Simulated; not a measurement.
# SiBe3, a composed functional: a self-consistent calculation at fixed positions

Program: an electronic-structure code (development build), plane waves with its own PAW datasets. The cell is a known structure type with other elements put in, at an estimated volume. It was generated, and needn't be a real material.

## Input

Lengths are in Å, energies in eV and positions fractional. Keys for the starting density, mixing and convergence are left out.

```yaml
crystal:
  lattice:
    - [0.0, 2.594732, 2.594732]
    - [2.594732, 0.0, 2.594732]
    - [2.594732, 2.594732, 0.0]
  atoms:
    - { symbol: Si, position: [0.0, 0.0, 0.0] }
    - { symbol: Be, position: [0.5, 0.5, 0.5] }
    - { symbol: Be, position: [0.25, 0.25, 0.25] }
    - { symbol: Be, position: [0.75, 0.75, 0.75] }
kpoints:
  mp_grid: { grid: [6, 6, 6], shift: [0.0, 0.0, 0.0] }
magnetization:
  spin_polarized: false
scf:
  occupations: { method: fermi_dirac }
  lower_state_search: "off"
hamiltonian:
  pseudopotentials: { kind: paw }
  xc: { exchange: { slater: 0.53, rpbe: 0.47 }, correlation: lda }
basis:
  ecutwfc: 420
```

## Result

- Free energy: -903.8233 eV per cell, -225.9558 eV per atom (its zero depends on the PAW datasets)
- Energy extrapolated to zero smearing: -903.7922 eV per cell
- Valence electrons: 10
- k-points at the start of the run: 16
- Spin: not polarised

Electrons near each atom are the smooth valence density's integral over a sphere (radii in Å: Si 1.40, Be 1.31). The spheres may overlap, only waves up to 11 Å⁻¹ are summed, and the values aren't ionic charges.

| Atom | Electrons |
|---|---|
| Si 1 | 4.00 |
| Be 2 | 2.35 |
| Be 3 | 2.54 |
| Be 4 | 2.54 |

Long-wave Fourier components of the smooth valence density, as its integral over the cell times exp(-iG·r), in electrons:

| h k l | d, Å | Re | Im |
|---|---|---|---|
| 0 0 1 | 2.996 | 0.50 | 0.00 |
| 0 1 0 | 2.996 | 0.50 | 0.00 |
| 1 0 0 | 2.996 | 0.50 | 0.00 |
| 1 1 1 | 2.996 | 0.50 | 0.00 |
| 0 1 1 | 2.595 | 0.28 | 0.00 |
| 1 0 1 | 2.595 | 0.28 | 0.00 |
| 1 1 0 | 2.595 | 0.28 | 0.00 |
| 0 1 -1 | 1.835 | -0.14 | 0.00 |
| 1 0 -1 | 1.835 | -0.14 | 0.00 |
| 1 1 2 | 1.835 | -0.14 | 0.00 |
| 1 -1 0 | 1.835 | -0.14 | 0.00 |
| 1 2 1 | 1.835 | -0.14 | 0.00 |
| 2 1 1 | 1.835 | -0.14 | 0.00 |
| 0 1 2 | 1.565 | -0.13 | 0.00 |

This state isn't known to be the ground state.
